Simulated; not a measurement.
# CuYO2, HSE06: a self-consistent calculation at fixed positions

Program: an electronic-structure code (development build), plane waves with its own PAW datasets. The cell is a known structure type with other elements put in, at an estimated volume. It was generated, and needn't be a real material.

## Input

Lengths are in Å, energies in eV and positions fractional. Keys for the starting density, mixing and convergence are left out.

```yaml
crystal:
  lattice:
    - [3.316478, 0.0, 0.0]
    - [-1.658239, 2.872157, 0.0]
    - [-1.658239, 0.957382, 5.971362]
  atoms:
    - { symbol: Cu, position: [0.0, 0.0, 0.0] }
    - { symbol: "Y", position: [0.5, 0.5, 0.5] }
    - { symbol: O, position: [0.1091, 0.8909, 0.3273] }
    - { symbol: O, position: [0.8909, 0.1091, 0.6727] }
kpoints:
  mp_grid: { grid: [4, 4, 2], shift: [0, 0, 0] }
magnetization:
  spin_polarized: false
scf:
  occupations: { method: fermi_dirac }
hamiltonian:
  pseudopotentials: { kind: paw }
  xc: hse06
basis:
  ecutwfc: 420
```

## Result

The hybrid ran on the mesh above. Its free energy and density were then corrected to a 6×6×3 mesh, by adding the change that a PBE run showed between the two meshes.

- Free energy: -11614.1071 eV per cell, -2903.5268 eV per atom (its zero depends on the PAW datasets)
- Valence electrons: 42
- k-points at the start of the run: 14
- Spin: not polarised

Electrons near each atom are the smooth valence density's integral over a sphere (radii in Å: Cu 1.40, Y 1.40, O 0.95). The spheres may overlap, only waves up to 11 Å⁻¹ are summed, and the values aren't ionic charges.

| Atom | Electrons |
|---|---|
| Cu 1 | 18.51 |
| Y 2 | 9.37 |
| O 3 | 5.83 |
| O 4 | 5.83 |

Long-wave Fourier components of the smooth valence density, as its integral over the cell times exp(-iG·r), in electrons:

| h k l | d, Å | Re | Im |
|---|---|---|---|
| 0 0 1 | 5.971 | 3.50 | 0.00 |
| 0 0 2 | 2.986 | 14.8 | 0.00 |
| 1 0 0 | 2.836 | 16.1 | 0.00 |
| 1 -1 -1 | 2.836 | 16.1 | 0.00 |
| 0 1 0 | 2.836 | 16.1 | 0.00 |
| 0 1 1 | 2.735 | 20.4 | 0.00 |
| 1 0 -1 | 2.735 | 20.4 | 0.00 |
| 1 -1 0 | 2.735 | 20.4 | 0.00 |
| 1 -1 -2 | 2.418 | 10.0 | 0.00 |
| 1 0 1 | 2.418 | 10.0 | 0.00 |
| 0 1 -1 | 2.418 | 10.0 | 0.00 |
| 0 1 2 | 2.241 | 2.07 | 0.00 |
| 1 0 -2 | 2.241 | 2.07 | 0.00 |
| 1 -1 1 | 2.241 | 2.07 | 0.00 |

This state isn't known to be the ground state.
